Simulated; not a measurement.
# Pb3La, a composed functional: a self-consistent calculation at fixed positions

Program: an electronic-structure code (development build), plane waves with its own PAW datasets. The cell is a known structure type with other elements put in, at an estimated volume. It was generated, and needn't be a real material.

## Input

Lengths are in Å, energies in eV and positions fractional. Keys for the starting density, mixing and convergence are left out.

```yaml
crystal:
  lattice:
    - [5.010394, 0.0, 0.0]
    - [0.0, 5.010394, 0.0]
    - [0.0, 0.0, 5.010394]
  atoms:
    - { symbol: Pb, position: [0.0, 0.5, 0.5] }
    - { symbol: Pb, position: [0.5, 0.0, 0.5] }
    - { symbol: Pb, position: [0.5, 0.5, 0.0] }
    - { symbol: La, position: [0.0, 0.0, 0.0] }
kpoints:
  mp_grid: { grid: [2, 2, 2], shift: [0, 0, 0] }
magnetization:
  spin_polarized: false
scf:
  occupations: { method: fermi_dirac }
hamiltonian:
  pseudopotentials: { kind: paw }
  xc:
    exchange: pbe
    correlation: pbe
    exx: { coeff: 0.377, omega: 0.184 }
basis:
  ecutwfc: 420
```

## Result

The hybrid ran on the mesh above. Its free energy and density were then corrected to a 4×4×4 mesh, by adding the change that a PBE run showed between the two meshes.

- Free energy: -41994.4705 eV per cell, -10498.6176 eV per atom (its zero depends on the PAW datasets)
- Valence electrons: 53
- k-points at the start of the run: 4
- Spin: not polarised

Electrons near each atom are the smooth valence density's integral over a sphere (radii in Å: Pb 1.40, La 1.40). The spheres may overlap, only waves up to 11 Å⁻¹ are summed, and the values aren't ionic charges.

| Atom | Electrons |
|---|---|
| Pb 1 | 12.00 |
| Pb 2 | 12.00 |
| Pb 3 | 12.00 |
| La 4 | 8.07 |

Long-wave Fourier components of the smooth valence density, as its integral over the cell times exp(-iG·r), in electrons:

| h k l | d, Å | Re | Im |
|---|---|---|---|
| 0 0 1 | 5.010 | -3.66 | 0.00 |
| 0 1 0 | 5.010 | -3.66 | 0.00 |
| 1 0 0 | 5.010 | -3.66 | 0.00 |
| 0 1 1 | 3.543 | -3.83 | 0.00 |
| 0 1 -1 | 3.543 | -3.83 | 0.00 |
| 1 0 1 | 3.543 | -3.83 | 0.00 |
| 1 0 -1 | 3.543 | -3.83 | 0.00 |
| 1 1 0 | 3.543 | -3.83 | 0.00 |
| 1 -1 0 | 3.543 | -3.83 | 0.00 |
| 1 1 1 | 2.893 | 25.2 | 0.00 |
| 1 1 -1 | 2.893 | 25.2 | 0.00 |
| 1 -1 1 | 2.893 | 25.2 | 0.00 |
| 1 -1 -1 | 2.893 | 25.2 | 0.00 |
| 0 0 2 | 2.505 | 20.8 | 0.00 |

This state isn't known to be the ground state.
